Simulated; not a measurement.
# Ga9NbMn4, PBE: a self-consistent calculation at fixed positions

Program: an electronic-structure code (development build), plane waves with its own PAW datasets. The cell is a crystal's, with a point defect. It was generated, and needn't be a real material.

## Input

Lengths are in Å, energies in eV and positions fractional. Keys for the starting density, mixing and convergence are left out.

```yaml
crystal:
  lattice:
    - [8.81009, 0.05308, -0.233611]
    - [0.05308, 9.07792, -0.077236]
    - [-0.071446, -0.023622, 2.924741]
  atoms:
    - { symbol: Ga, position: [0.485196, 0.997217, 0.935773] }
    - { symbol: Ga, position: [0.99136, 0.501729, 0.032786] }
    - { symbol: Ga, position: [0.197483, 0.053813, 0.969316] }
    - { symbol: Ga, position: [0.934393, 0.178244, 0.01871] }
    - { symbol: Nb, position: [0.783562, 0.935361, 0.081567] }
    - { symbol: Ga, position: [0.084653, 0.805444, 0.985016] }
    - { symbol: Ga, position: [0.701345, 0.435671, 0.042165] }
    - { symbol: Ga, position: [0.426049, 0.298812, 0.01965] }
    - { symbol: Ga, position: [0.29336, 0.567547, 0.018296] }
    - { symbol: Ga, position: [0.569245, 0.703385, 0.008537] }
    - { symbol: Mn, position: [0.670709, 0.176106, 0.539594] }
    - { symbol: Mn, position: [0.814648, 0.66315, 0.499423] }
    - { symbol: Mn, position: [0.326417, 0.836178, 0.468533] }
    - { symbol: Mn, position: [0.174129, 0.312219, 0.527922] }
kpoints:
  mp_grid: { grid: [2, 2, 6], shift: [0.5, 0.5, 0.0] }
magnetization:
  spin_polarized: false
scf:
  occupations: { method: fermi_dirac }
  lower_state_search: "off"
hamiltonian:
  pseudopotentials: { kind: paw }
  xc: pbe
basis:
  ecutwfc: 420
```

## Result

- Free energy: -54192.3361 eV per cell, -3870.8812 eV per atom (its zero depends on the PAW datasets)
- Energy extrapolated to zero smearing: -54192.0235 eV per cell
- Valence electrons: 190
- k-points at the start of the run: 12
- Spin: not polarised

Electrons near each atom are the smooth valence density's integral over a sphere (radii in Å: Ga 1.40, Nb 1.40, Mn 1.40). The spheres may overlap, only waves up to 11 Å⁻¹ are summed, and the values aren't ionic charges.

| Atom | Electrons |
|---|---|
| Ga 1 | 12.26 |
| Ga 2 | 12.09 |
| Ga 3 | 12.15 |
| Ga 4 | 12.09 |
| Nb 5 | 11.33 |
| Ga 6 | 12.03 |
| Ga 7 | 12.04 |
| Ga 8 | 12.00 |
| Ga 9 | 11.93 |
| Ga 10 | 12.06 |
| Mn 11 | 14.40 |
| Mn 12 | 14.50 |
| Mn 13 | 14.56 |
| Mn 14 | 14.31 |

Long-wave Fourier components of the smooth valence density, as its integral over the cell times exp(-iG·r), in electrons:

| h k l | d, Å | Re | Im |
|---|---|---|---|
| 0 1 0 | 9.077 | 3.27 | 0.23 |
| 1 0 0 | 8.801 | -2.00 | -1.90 |
| 1 1 0 | 6.354 | -8.22 | -6.35 |
| 1 -1 0 | 6.283 | -8.94 | -3.44 |
| 0 2 0 | 4.538 | -9.82 | -2.57 |
| 2 0 0 | 4.401 | -17.7 | -2.66 |
| 1 2 0 | 4.052 | 22.7 | -3.12 |
| 1 -2 0 | 4.015 | -17.6 | 4.93 |
| 2 1 0 | 3.977 | -9.20 | -3.88 |
| 2 -1 0 | 3.942 | 13.3 | 0.72 |
| 2 2 0 | 3.177 | -2.86 | 5.25 |
| 2 -2 0 | 3.142 | -7.21 | 5.76 |
| 0 3 0 | 3.026 | -1.89 | 3.85 |
| 3 0 0 | 2.934 | 1.93 | -3.00 |

This state isn't known to be the ground state.
